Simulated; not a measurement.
# S4SbSiAg2, r2SCAN: a self-consistent calculation at fixed positions

Program: an electronic-structure code (development build), plane waves with its own PAW datasets. The cell is a crystal's, with a point defect. It was generated, and needn't be a real material.

## Input

Lengths are in Å, energies in eV and positions fractional. Keys for the starting density, mixing and convergence are left out.

```yaml
crystal:
  lattice:
    - [4.201161, 4.144403, -0.071521]
    - [4.261615, -4.204984, 0.074854]
    - [4.07168, 0.059861, -5.070906]
  atoms:
    - { symbol: S, position: [0.018769, 0.68614, 0.749578] }
    - { symbol: S, position: [0.664978, 0.983011, 0.267471] }
    - { symbol: Sb, position: [0.618721, 0.383092, 0.992994] }
    - { symbol: Si, position: [0.370912, 0.622707, 0.479535] }
    - { symbol: S, position: [0.506678, 0.284617, 0.722064] }
    - { symbol: S, position: [0.269347, 0.518102, 0.215317] }
    - { symbol: Ag, position: [0.086146, 0.911749, 0.013848] }
    - { symbol: Ag, position: [0.917533, 0.089608, 0.487572] }
kpoints:
  mp_grid: { grid: [4, 4, 4], shift: [0.0, 0.0, 0.0] }
magnetization:
  spin_polarized: false
scf:
  occupations: { method: fermi_dirac }
  lower_state_search: "off"
hamiltonian:
  pseudopotentials: { kind: paw }
  xc: r2scan
basis:
  ecutwfc: 500
```

## Result

- Free energy: -25968.2211 eV per cell, -3246.0276 eV per atom (its zero depends on the PAW datasets)
- Energy extrapolated to zero smearing: -25968.1678 eV per cell
- Valence electrons: 81
- k-points at the start of the run: 36
- Spin: not polarised

Electrons near each atom are the smooth valence density's integral over a sphere (radii in Å: S 1.32, Sb 1.40, Si 1.40, Ag 1.40). The spheres may overlap, only waves up to 11 Å⁻¹ are summed, and the values aren't ionic charges.

| Atom | Electrons |
|---|---|
| S 1 | 5.56 |
| S 2 | 5.54 |
| Sb 3 | 13.39 |
| Si 4 | 3.50 |
| S 5 | 5.39 |
| S 6 | 5.50 |
| Ag 7 | 18.01 |
| Ag 8 | 17.95 |

Long-wave Fourier components of the smooth valence density, as its integral over the cell times exp(-iG·r), in electrons:

| h k l | d, Å | Re | Im |
|---|---|---|---|
| 0 1 0 | 5.261 | 14.2 | -5.76 |
| 1 0 1 | 5.107 | -7.22 | -7.58 |
| 1 0 0 | 5.094 | 14.7 | 5.12 |
| 0 0 1 | 5.070 | 9.20 | -2.41 |
| 0 1 1 | 5.048 | -6.54 | 3.04 |
| 1 1 1 | 4.229 | 8.67 | -0.40 |
| 1 -1 0 | 4.172 | 12.1 | -8.88 |
| 1 1 0 | 3.299 | 36.4 | 10.8 |
| 1 -1 1 | 3.279 | 12.4 | -34.1 |
| 1 1 2 | 3.198 | 39.4 | -10.9 |
| 1 -1 -1 | 3.168 | -10.4 | -31.8 |
| 0 1 -1 | 3.004 | -7.65 | 10.9 |
| 0 2 1 | 2.990 | 2.11 | 21.9 |
| 2 0 1 | 2.951 | -1.10 | -23.3 |

This state isn't known to be the ground state.
